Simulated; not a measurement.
# Se2IP2, a composed functional: a self-consistent calculation at fixed positions

Program: an electronic-structure code (development build), plane waves with its own PAW datasets. The cell is a known structure type with other elements put in, then strained and with its atoms displaced. It was generated, and needn't be a real material.

## Input

Lengths are in Å, energies in eV and positions fractional. Keys for the starting density, mixing and convergence are left out.

```yaml
crystal:
  lattice:
    - [-0.050013, 4.529036, 0.063493]
    - [4.449776, -0.050013, 0.017506]
    - [2.178705, 2.162708, -5.364477]
  atoms:
    - { symbol: Se, position: [0.765437, 0.20897, 0.491318] }
    - { symbol: Se, position: [0.227767, 0.69562, 0.521957] }
    - { symbol: I, position: [0.967742, 0.009083, 0.007402] }
    - { symbol: P, position: [0.34322, 0.358289, 0.261179] }
    - { symbol: P, position: [0.61878, 0.614546, 0.778798] }
kpoints:
  mp_grid: { grid: [4, 4, 4], shift: [0.5, 0.0, 0.5] }
magnetization:
  spin_polarized: false
scf:
  occupations: { method: fermi_dirac, width: 0.0694 }
  lower_state_search: "off"
hamiltonian:
  pseudopotentials: { kind: paw }
  xc: { exchange: rpbe, correlation: lyp }
basis:
  ecutwfc: 420
```

## Result

- Free energy: -19983.8356 eV per cell, -3996.7671 eV per atom (its zero depends on the PAW datasets)
- Energy extrapolated to zero smearing: -19983.8165 eV per cell
- Valence electrons: 59
- k-points at the start of the run: 32
- Spin: not polarised

Electrons near each atom are the smooth valence density's integral over a sphere (radii in Å: Se 1.40, I 1.40, P 1.39). The spheres may overlap, only waves up to 11 Å⁻¹ are summed, and the values aren't ionic charges.

| Atom | Electrons |
|---|---|
| Se 1 | 14.97 |
| Se 2 | 14.95 |
| I 3 | 15.10 |
| P 4 | 4.26 |
| P 5 | 4.14 |

Long-wave Fourier components of the smooth valence density, as its integral over the cell times exp(-iG·r), in electrons:

| h k l | d, Å | Re | Im |
|---|---|---|---|
| 0 0 1 | 5.403 | -13.1 | 0.44 |
| 1 0 0 | 4.218 | 11.8 | 2.19 |
| 1 0 1 | 4.134 | 7.45 | 2.01 |
| 0 1 0 | 4.126 | 7.72 | -1.38 |
| 0 1 1 | 4.102 | 6.99 | -1.50 |
| 1 -1 0 | 3.209 | -7.49 | 9.07 |
| 1 1 1 | 3.138 | -7.29 | -4.80 |
| 1 0 -1 | 2.858 | 7.11 | 2.62 |
| 0 1 -1 | 2.811 | 14.2 | 1.34 |
| 0 1 2 | 2.788 | 14.1 | -0.96 |
| 1 0 2 | 2.780 | 9.47 | 0.92 |
| 1 -1 -1 | 2.776 | 28.7 | -1.90 |
| 1 1 0 | 2.744 | 28.1 | 7.69 |
| 1 -1 1 | 2.742 | 28.8 | -4.47 |

This state isn't known to be the ground state.
